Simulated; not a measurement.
# Ho2Sn6, r2SCAN: a self-consistent calculation at fixed positions

Program: an electronic-structure code (development build), plane waves with its own PAW datasets. The cell is strained, with displaced atoms. It was generated, and needn't be a real material.

## Input

Lengths are in Å, energies in eV and positions fractional. Keys for the starting density, mixing and convergence are left out.

```yaml
crystal:
  lattice:
    - [8.852765, 0.098231, -0.066366]
    - [0.049116, 4.638258, 0.04132]
    - [-0.033183, 0.04132, 4.673405]
  atoms:
    - { symbol: Ho, position: [0.007789, 0.006004, 0.017046] }
    - { symbol: Ho, position: [0.531966, 0.083368, 0.025602] }
    - { symbol: Sn, position: [0.011908, 0.428592, 0.474096] }
    - { symbol: Sn, position: [0.518543, 0.493644, 0.455344] }
    - { symbol: Sn, position: [0.19865, 0.038976, 0.485515] }
    - { symbol: Sn, position: [0.744602, 0.015682, 0.488589] }
    - { symbol: Sn, position: [0.26418, 0.449521, 0.945371] }
    - { symbol: Sn, position: [0.756757, 0.605674, 0.003768] }
kpoints:
  mp_grid: { grid: [2, 4, 4], shift: [0.0, 0.0, 0.0] }
magnetization:
  spin_polarized: false
scf:
  occupations: { method: fermi_dirac }
  lower_state_search: standard
hamiltonian:
  pseudopotentials: { kind: paw }
  xc: r2scan
basis:
  ecutwfc: 500
```

## Result

- Free energy: -58887.7236 eV per cell, -7360.9655 eV per atom (its zero depends on the PAW datasets)
- Energy extrapolated to zero smearing: -58887.3738 eV per cell
- Valence electrons: 126
- k-points at the start of the run: 20
- Spin: not polarised

Electrons near each atom are the smooth valence density's integral over a sphere (radii in Å: Ho 1.40, Sn 1.40). The spheres may overlap, only waves up to 11 Å⁻¹ are summed, and the values aren't ionic charges.

| Atom | Electrons |
|---|---|
| Ho 1 | 19.14 |
| Ho 2 | 19.12 |
| Sn 3 | 12.51 |
| Sn 4 | 12.34 |
| Sn 5 | 12.55 |
| Sn 6 | 12.40 |
| Sn 7 | 12.31 |
| Sn 8 | 12.37 |

Long-wave Fourier components of the smooth valence density, as its integral over the cell times exp(-iG·r), in electrons:

| h k l | d, Å | Re | Im |
|---|---|---|---|
| 1 0 0 | 8.851 | 3.50 | 4.21 |
| 0 0 1 | 4.673 | 12.0 | -7.76 |
| 0 1 0 | 4.637 | 13.6 | -14.7 |
| 2 0 0 | 4.425 | 12.7 | -16.5 |
| 1 0 -1 | 4.158 | -7.33 | 0.75 |
| 1 1 0 | 4.145 | -2.73 | 7.09 |
| 1 0 1 | 4.107 | 0.97 | 3.54 |
| 1 -1 0 | 4.071 | 16.1 | 0.71 |
| 0 1 1 | 3.321 | 9.57 | -1.69 |
| 0 1 -1 | 3.262 | 11.8 | 6.14 |
| 2 0 -1 | 3.237 | 12.1 | 13.1 |
| 2 1 0 | 3.237 | 3.94 | -22.2 |
| 2 0 1 | 3.189 | 6.28 | -4.54 |
| 2 -1 0 | 3.167 | 13.4 | 0.53 |

This state isn't known to be the ground state.
